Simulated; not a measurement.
# Zn2C2O6, PBE: a self-consistent calculation at fixed positions

Program: an electronic-structure code (development build), plane waves with its own PAW datasets. The cell is strained, with displaced atoms. It was generated, and needn't be a real material.

## Input

Lengths are in Å, energies in eV and positions fractional. Keys for the starting density, mixing and convergence are left out.

```yaml
crystal:
  lattice:
    - [4.575346, 0.0628, -0.005411]
    - [-2.233286, 3.942914, 0.016292]
    - [-2.275368, 1.310259, 4.91059]
  atoms:
    - { symbol: Zn, position: [0.98582, 0.003573, 0.007329] }
    - { symbol: Zn, position: [0.486791, 0.485279, 0.510588] }
    - { symbol: C, position: [0.255689, 0.760343, 0.731023] }
    - { symbol: C, position: [0.760185, 0.25195, 0.242632] }
    - { symbol: O, position: [0.49946, 0.765172, 0.741287] }
    - { symbol: O, position: [0.260634, 0.023679, 0.754916] }
    - { symbol: O, position: [0.998619, 0.471465, 0.753406] }
    - { symbol: O, position: [0.443222, 0.22814, 0.236932] }
    - { symbol: O, position: [0.740256, 0.96914, 0.245977] }
    - { symbol: O, position: [0.039769, 0.517484, 0.25413] }
kpoints:
  mp_grid: { grid: [5, 5, 4], shift: [0.5, 0.0, 0.5] }
magnetization:
  spin_polarized: false
scf:
  occupations: { method: methfessel_paxton, width: 0.2022 }
  lower_state_search: "off"
hamiltonian:
  pseudopotentials: { kind: paw }
  xc: pbe
basis:
  ecutwfc: 420
```

## Result

- Free energy: -10540.6780 eV per cell, -1054.0678 eV per atom (its zero depends on the PAW datasets)
- Energy extrapolated to zero smearing: -10540.6780 eV per cell
- Valence electrons: 68
- k-points at the start of the run: 50
- Spin: not polarised

Electrons near each atom are the smooth valence density's integral over a sphere (radii in Å: Zn 1.40, C 1.06, O 0.95). The spheres may overlap, only waves up to 11 Å⁻¹ are summed, and the values aren't ionic charges.

| Atom | Electrons |
|---|---|
| Zn 1 | 11.67 |
| Zn 2 | 11.50 |
| C 3 | 7.26 |
| C 4 | 5.92 |
| O 5 | 6.38 |
| O 6 | 6.09 |
| O 7 | 6.04 |
| O 8 | 5.88 |
| O 9 | 6.09 |
| O 10 | 6.02 |

Long-wave Fourier components of the smooth valence density, as the integral over the cell of the density times exp(-iG·r), in electrons:

| h k l | d, Å | Re | Im |
|---|---|---|---|
| 0 0 1 | 4.903 | 0.23 | 0.27 |
| 1 0 0 | 3.872 | -0.42 | -3.01 |
| 0 1 0 | 3.829 | 1.30 | -1.21 |
| 1 -1 -1 | 3.791 | 0.10 | 2.10 |
| 1 0 -1 | 3.520 | 6.33 | 3.17 |
| 0 1 1 | 3.506 | 7.13 | -1.39 |
| 1 -1 0 | 3.450 | 5.37 | 2.49 |
| 1 0 1 | 2.713 | 25.1 | 0.28 |
| 0 1 -1 | 2.690 | 25.1 | 0.55 |
| 1 -1 -2 | 2.689 | 25.6 | 1.07 |
| 0 0 2 | 2.452 | -11.3 | -2.88 |
| 0 1 2 | 2.372 | -0.86 | -1.03 |
| 1 0 -2 | 2.371 | 0.31 | 0.59 |
| 1 -1 1 | 2.346 | 0.30 | -0.86 |

This state isn't known to be the ground state.
